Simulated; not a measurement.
# As2, r2SCAN with spin-orbit coupling: a self-consistent calculation at fixed positions

Program: an electronic-structure code (development build), plane waves with its own PAW datasets. The cell is a known structure type with other elements put in, at an estimated volume. It was generated, and needn't be a real material.

## Input

Lengths are in Å, energies in eV and positions fractional. Keys for the starting density, mixing and convergence are left out.

```yaml
crystal:
  lattice:
    - [2.811439, 0.0, 0.0]
    - [-1.405719, 2.434778, 0.0]
    - [0.0, 0.0, 4.537127]
  atoms:
    - { symbol: As, position: [0.3333, 0.6667, 0.25] }
    - { symbol: As, position: [0.6666, 0.3333, 0.75] }
kpoints:
  mp_grid: { grid: [7, 7, 4], shift: [0.0, 0.0, 0.5] }
magnetization:
  noncollinear: true
  spin_orbit: true
scf:
  occupations: { method: cold, width: 0.0143 }
hamiltonian:
  pseudopotentials: { kind: paw_fr }
  xc: r2scan
basis:
  ecutwfc: 500
```

## Result

- Free energy: -9721.2825 eV per cell, -4860.6413 eV per atom (its zero depends on the PAW datasets)
- Energy extrapolated to zero smearing: -9721.2823 eV per cell
- Valence electrons: 30
- k-points at the start of the run: 32
- Spin: spinor wavefunctions, with every site's spin moment under 0.01 μB

Electrons near each atom are the smooth valence density's integral over a sphere (radii in Å: As 1.40). The spheres may overlap, only waves up to 11 Å⁻¹ are summed, and the values aren't ionic charges.

| Atom | Electrons |
|---|---|
| As 1 | 14.13 |
| As 2 | 14.13 |

Long-wave Fourier components of the smooth valence density, as its integral over the cell times exp(-iG·r), in electrons:

| h k l | d, Å | Re | Im |
|---|---|---|---|
| 0 1 0 | 2.435 | -8.56 | 0.00 |
| 1 -1 0 | 2.435 | -8.56 | 0.00 |
| 1 0 0 | 2.435 | -8.56 | 0.00 |
| 0 0 2 | 2.269 | -16.2 | 0.00 |
| 0 1 1 | 2.145 | 13.2 | 0.00 |
| 0 1 -1 | 2.145 | -13.2 | 0.00 |
| 1 -1 1 | 2.145 | 13.2 | 0.00 |
| 1 -1 -1 | 2.145 | -13.2 | 0.00 |
| 1 0 1 | 2.145 | -13.2 | 0.00 |
| 1 0 -1 | 2.145 | 13.2 | 0.00 |
| 0 1 2 | 1.660 | 5.78 | 0.00 |
| 0 1 -2 | 1.660 | 5.78 | 0.00 |
| 1 0 2 | 1.660 | 5.78 | 0.00 |
| 1 0 -2 | 1.660 | 5.78 | 0.00 |

This state isn't known to be the ground state.
